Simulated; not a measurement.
# Th4Te4, r2SCAN: a self-consistent calculation at fixed positions

Program: an electronic-structure code (development build), plane waves with its own PAW datasets. The cell is strained, with displaced atoms. It was generated, and needn't be a real material.

## Input

Lengths are in Å, energies in eV and positions fractional. Keys for the starting density, mixing and convergence are left out.

```yaml
crystal:
  lattice:
    - [7.579289, 3.789642, -0.02868]
    - [-0.011531, 7.602345, 0.002657]
    - [-0.015004, 0.001328, 3.827715]
  atoms:
    - { symbol: Th, position: [0.002306, 0.025377, 0.039725] }
    - { symbol: Th, position: [0.012313, 0.473135, 0.974713] }
    - { symbol: Th, position: [0.536304, 0.19303, 0.993701] }
    - { symbol: Th, position: [0.548798, 0.709404, 0.006942] }
    - { symbol: Te, position: [0.259802, 0.120856, 0.506402] }
    - { symbol: Te, position: [0.267229, 0.661309, 0.434894] }
    - { symbol: Te, position: [0.747794, 0.377254, 0.440503] }
    - { symbol: Te, position: [0.762079, 0.836352, 0.531121] }
kpoints:
  mp_grid: { grid: [3, 3, 5], shift: [0.5, 0.5, 0.5] }
magnetization:
  spin_polarized: false
scf:
  occupations: { method: methfessel_paxton, width: 0.225 }
  lower_state_search: "off"
hamiltonian:
  pseudopotentials: { kind: paw }
  xc: r2scan
basis:
  ecutwfc: 500
```

## Result

- Free energy: -80964.8782 eV per cell, -10120.6098 eV per atom (its zero depends on the PAW datasets)
- Energy extrapolated to zero smearing: -80964.8803 eV per cell
- Valence electrons: 112
- k-points at the start of the run: 23
- Spin: not polarised

Electrons near each atom are the smooth valence density's integral over a sphere (radii in Å: Th 1.40, Te 1.40). The spheres may overlap, only waves up to 11 Å⁻¹ are summed, and the values aren't ionic charges.

| Atom | Electrons |
|---|---|
| Th 1 | 8.63 |
| Th 2 | 8.61 |
| Th 3 | 8.58 |
| Th 4 | 8.72 |
| Te 5 | 14.34 |
| Te 6 | 14.29 |
| Te 7 | 14.44 |
| Te 8 | 14.39 |

Long-wave Fourier components of the smooth valence density, as its integral over the cell times exp(-iG·r), in electrons:

| h k l | d, Å | Re | Im |
|---|---|---|---|
| 1 0 0 | 7.585 | -0.88 | 4.37 |
| 0 1 0 | 6.805 | 0.86 | 1.79 |
| 1 1 0 | 6.788 | -0.93 | -7.94 |
| 1 -1 0 | 4.216 | 0.75 | -2.33 |
| 2 1 0 | 4.204 | -1.33 | -4.42 |
| 0 0 1 | 3.828 | -20.4 | -6.61 |
| 1 2 0 | 3.801 | -21.0 | 5.32 |
| 2 0 0 | 3.792 | -23.6 | -1.72 |
| 1 0 -1 | 3.428 | 3.04 | 2.09 |
| 1 0 1 | 3.406 | -0.71 | 2.47 |
| 0 2 0 | 3.402 | -7.42 | -5.71 |
| 2 2 0 | 3.394 | 10.5 | -3.10 |
| 0 1 1 | 3.342 | -0.71 | 0.20 |
| 1 1 -1 | 3.338 | 1.75 | 12.7 |

This state isn't known to be the ground state.
